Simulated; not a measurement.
# Zn2Ti4O8, r2SCAN +U: a self-consistent calculation at fixed positions

Program: an electronic-structure code (development build), plane waves with its own PAW datasets. The cell is a known structure type with other elements put in, at an estimated volume. It was generated, and needn't be a real material.

## Input

Lengths are in Å, energies in eV and positions fractional. Keys for the starting density, mixing and convergence are left out.

```yaml
crystal:
  lattice:
    - [0.0, 4.23903922, 4.23903922]
    - [4.23903922, 0.0, 4.23903922]
    - [4.23903922, 4.23903922, 0.0]
  atoms:
    - { symbol: Zn, position: [0.125, 0.125, 0.125] }
    - { symbol: Zn, position: [0.875, 0.875, 0.875] }
    - { symbol: Ti, position: [0.5, 0.5, 0.5] }
    - { symbol: Ti, position: [0.0, 0.5, 0.5] }
    - { symbol: Ti, position: [0.5, 0.5, 0.0] }
    - { symbol: Ti, position: [0.5, 0.0, 0.5] }
    - { symbol: O, position: [0.2619, 0.2619, 0.2619] }
    - { symbol: O, position: [0.2857, 0.7381, 0.7381] }
    - { symbol: O, position: [0.2619, 0.2619, 0.7143] }
    - { symbol: O, position: [0.7381, 0.2857, 0.7381] }
    - { symbol: O, position: [0.7143, 0.2619, 0.2619] }
    - { symbol: O, position: [0.7381, 0.7381, 0.7381] }
    - { symbol: O, position: [0.2619, 0.7143, 0.2619] }
    - { symbol: O, position: [0.7381, 0.7381, 0.2857] }
kpoints:
  mp_grid: { grid: [4, 4, 4], shift: [0.0, 0.0, 0.0] }
magnetization:
  spin_polarized: false
scf:
  occupations: { method: gaussian, width: 0.142 }
  lower_state_search: "off"
hamiltonian:
  pseudopotentials: { kind: paw }
  xc: r2scan
  hubbard:
    projectors: all-electron-ortho-atomic
    sites: [{ species: Ti, l: d, u_eff: 6.46 }]
basis:
  ecutwfc: 500
```

## Result

- Free energy: -21211.7181 eV per cell, -1515.1227 eV per atom (its zero depends on the PAW datasets)
- Energy extrapolated to zero smearing: -21211.6905 eV per cell
- Valence electrons: 120
- k-points at the start of the run: 8
- Spin: not polarised

Electrons near each atom are the smooth valence density's integral over a sphere (radii in Å: Zn 1.40, Ti 1.40, O 0.95). The spheres may overlap, only waves up to 11 Å⁻¹ are summed, and the values aren't ionic charges.

| Atom | Electrons |
|---|---|
| Zn 1 | 11.59 |
| Zn 2 | 11.59 |
| Ti 3 | 11.59 |
| Ti 4 | 11.59 |
| Ti 5 | 11.59 |
| Ti 6 | 11.59 |
| O 7 | 5.85 |
| O 8 | 5.85 |
| O 9 | 5.85 |
| O 10 | 5.85 |
| O 11 | 5.85 |
| O 12 | 5.85 |
| O 13 | 5.85 |
| O 14 | 5.85 |

Eigenvalues of the Hubbard occupation matrices (for one spin):

- Ti 3 3d: 0.11 0.20 0.20 0.30 0.30
- Ti 4 3d: 0.11 0.20 0.20 0.30 0.30
- Ti 5 3d: 0.11 0.20 0.20 0.30 0.30
- Ti 6 3d: 0.11 0.20 0.20 0.30 0.30

Long-wave Fourier components of the smooth valence density, as its integral over the cell times exp(-iG·r), in electrons:

| h k l | d, Å | Re | Im |
|---|---|---|---|
| 0 0 1 | 4.895 | -9.43 | 0.00 |
| 0 1 0 | 4.895 | -9.43 | 0.00 |
| 1 0 0 | 4.895 | -9.43 | 0.00 |
| 1 1 1 | 4.895 | 9.43 | 0.00 |
| 0 1 -1 | 2.998 | 17.5 | 0.00 |
| 1 0 -1 | 2.998 | 17.5 | 0.00 |
| 1 1 2 | 2.998 | -17.5 | 0.00 |
| 1 2 1 | 2.998 | -17.5 | 0.00 |
| 1 -1 0 | 2.998 | 17.5 | 0.00 |
| 2 1 1 | 2.998 | -17.5 | 0.00 |
| 0 1 2 | 2.556 | -22.2 | 0.00 |
| 0 2 1 | 2.556 | -22.2 | 0.00 |
| 1 0 2 | 2.556 | -22.2 | 0.00 |
| 1 1 -1 | 2.556 | 22.2 | 0.00 |

A later search on this cell and these settings reached a state 93 meV per atom lower, so the state above isn't the ground state.
